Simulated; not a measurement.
# NLa, a composed functional: a self-consistent calculation at fixed positions

Program: an electronic-structure code (development build), plane waves with its own PAW datasets. The cell is a known structure type with other elements put in, at an estimated volume. It was generated, and needn't be a real material.

## Input

Lengths are in Å, energies in eV and positions fractional. Keys for the starting density, mixing and convergence are left out.

```yaml
crystal:
  lattice:
    - [0.0, 2.617281, 2.617281]
    - [2.617281, 0.0, 2.617281]
    - [2.617281, 2.617281, 0.0]
  atoms:
    - { symbol: "N", position: [0.0, 0.0, 0.0] }
    - { symbol: La, position: [0.5, 0.5, 0.5] }
kpoints:
  mp_grid: { grid: [6, 6, 6], shift: [0.0, 0.0, 0.0] }
magnetization:
  spin_polarized: false
scf:
  occupations: { method: fermi_dirac }
  lower_state_search: "off"
hamiltonian:
  pseudopotentials: { kind: paw }
  xc: { exchange: { pbe: 0.75, slater: 0.25 }, correlation: vwn5 }
basis:
  ecutwfc: 420
```

## Result

- Free energy: -6644.8824 eV per cell, -3322.4412 eV per atom (its zero depends on the PAW datasets)
- Energy extrapolated to zero smearing: -6644.8779 eV per cell
- Valence electrons: 16
- k-points at the start of the run: 16
- Spin: not polarised

Electrons near each atom are the smooth valence density's integral over a sphere (radii in Å: N 1.02, La 1.40). The spheres may overlap, only waves up to 11 Å⁻¹ are summed, and the values aren't ionic charges.

| Atom | Electrons |
|---|---|
| N 1 | 4.80 |
| La 2 | 8.32 |

Long-wave Fourier components of the smooth valence density, as its integral over the cell times exp(-iG·r), in electrons:

| h k l | d, Å | Re | Im |
|---|---|---|---|
| 0 1 0 | 3.022 | -0.54 | 0.00 |
| 1 0 0 | 3.022 | -0.54 | 0.00 |
| 1 1 1 | 3.022 | -0.54 | 0.00 |
| 0 0 1 | 3.022 | -0.54 | 0.00 |
| 0 1 1 | 2.617 | 6.32 | 0.00 |
| 1 0 1 | 2.617 | 6.32 | 0.00 |
| 1 1 0 | 2.617 | 6.32 | 0.00 |
| 0 1 -1 | 1.851 | 2.72 | 0.00 |
| 1 0 -1 | 1.851 | 2.72 | 0.00 |
| 1 1 2 | 1.851 | 2.72 | 0.00 |
| 1 2 1 | 1.851 | 2.72 | 0.00 |
| 1 -1 0 | 1.851 | 2.72 | 0.00 |
| 2 1 1 | 1.851 | 2.72 | 0.00 |
| 0 2 1 | 1.578 | 0.82 | 0.00 |

This state isn't known to be the ground state.
